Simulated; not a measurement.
# In2Lu2Au2, PBE: a self-consistent calculation at fixed positions

Program: an electronic-structure code (development build), plane waves with its own PAW datasets. The cell is a known structure type with other elements put in, then strained and with its atoms displaced. It was generated, and needn't be a real material.

## Input

Lengths are in Å, energies in eV and positions fractional. Keys for the starting density, mixing and convergence are left out.

```yaml
crystal:
  lattice:
    - [4.677015, -0.086534, -0.012418]
    - [-2.413448, 3.922606, 0.077157]
    - [-0.02018, 0.133133, 7.556784]
  atoms:
    - { symbol: In, position: [0.335461, 0.661229, 0.29199] }
    - { symbol: In, position: [0.657168, 0.350058, 0.79339] }
    - { symbol: Lu, position: [0.97265, 0.988392, 0.998338] }
    - { symbol: Lu, position: [0.999334, 0.996726, 0.488916] }
    - { symbol: Au, position: [0.336547, 0.655609, 0.708139] }
    - { symbol: Au, position: [0.675396, 0.337825, 0.194223] }
kpoints:
  mp_grid: { grid: [5, 5, 3], shift: [0.5, 0.5, 0.0] }
magnetization:
  spin_polarized: false
scf:
  occupations: { method: fermi_dirac }
  lower_state_search: "off"
hamiltonian:
  pseudopotentials: { kind: paw }
  xc: pbe
basis:
  ecutwfc: 420
```

## Result

- Free energy: -66962.4364 eV per cell, -11160.4061 eV per atom (its zero depends on the PAW datasets)
- Energy extrapolated to zero smearing: -66962.3725 eV per cell
- Valence electrons: 114
- k-points at the start of the run: 38
- Spin: not polarised

Electrons near each atom are the smooth valence density's integral over a sphere (radii in Å: In 1.40, Lu 1.40, Au 1.40). The spheres may overlap, only waves up to 11 Å⁻¹ are summed, and the values aren't ionic charges.

| Atom | Electrons |
|---|---|
| In 1 | 11.68 |
| In 2 | 11.68 |
| Lu 3 | 22.80 |
| Lu 4 | 22.77 |
| Au 5 | 17.94 |
| Au 6 | 17.95 |

Long-wave Fourier components of the smooth valence density, as its integral over the cell times exp(-iG·r), in electrons:

| h k l | d, Å | Re | Im |
|---|---|---|---|
| 0 0 1 | 7.553 | 1.62 | -0.94 |
| 1 -1 0 | 4.071 | 18.3 | 2.00 |
| 1 0 0 | 3.938 | 15.2 | 3.73 |
| 0 1 0 | 3.876 | 13.3 | 1.88 |
| 0 0 2 | 3.776 | 0.19 | -3.62 |
| 1 -1 -1 | 3.618 | 6.50 | -10.2 |
| 1 -1 1 | 3.550 | -7.96 | -8.19 |
| 1 0 1 | 3.513 | 7.40 | 11.6 |
| 0 1 1 | 3.499 | -8.09 | -11.7 |
| 1 0 -1 | 3.471 | -8.56 | 16.3 |
| 0 1 -1 | 3.399 | 6.72 | -7.13 |
| 1 -1 -2 | 2.800 | 46.6 | -5.56 |
| 0 1 2 | 2.754 | 46.9 | 5.75 |
| 1 0 2 | 2.746 | 48.3 | 8.35 |

This state isn't known to be the ground state.
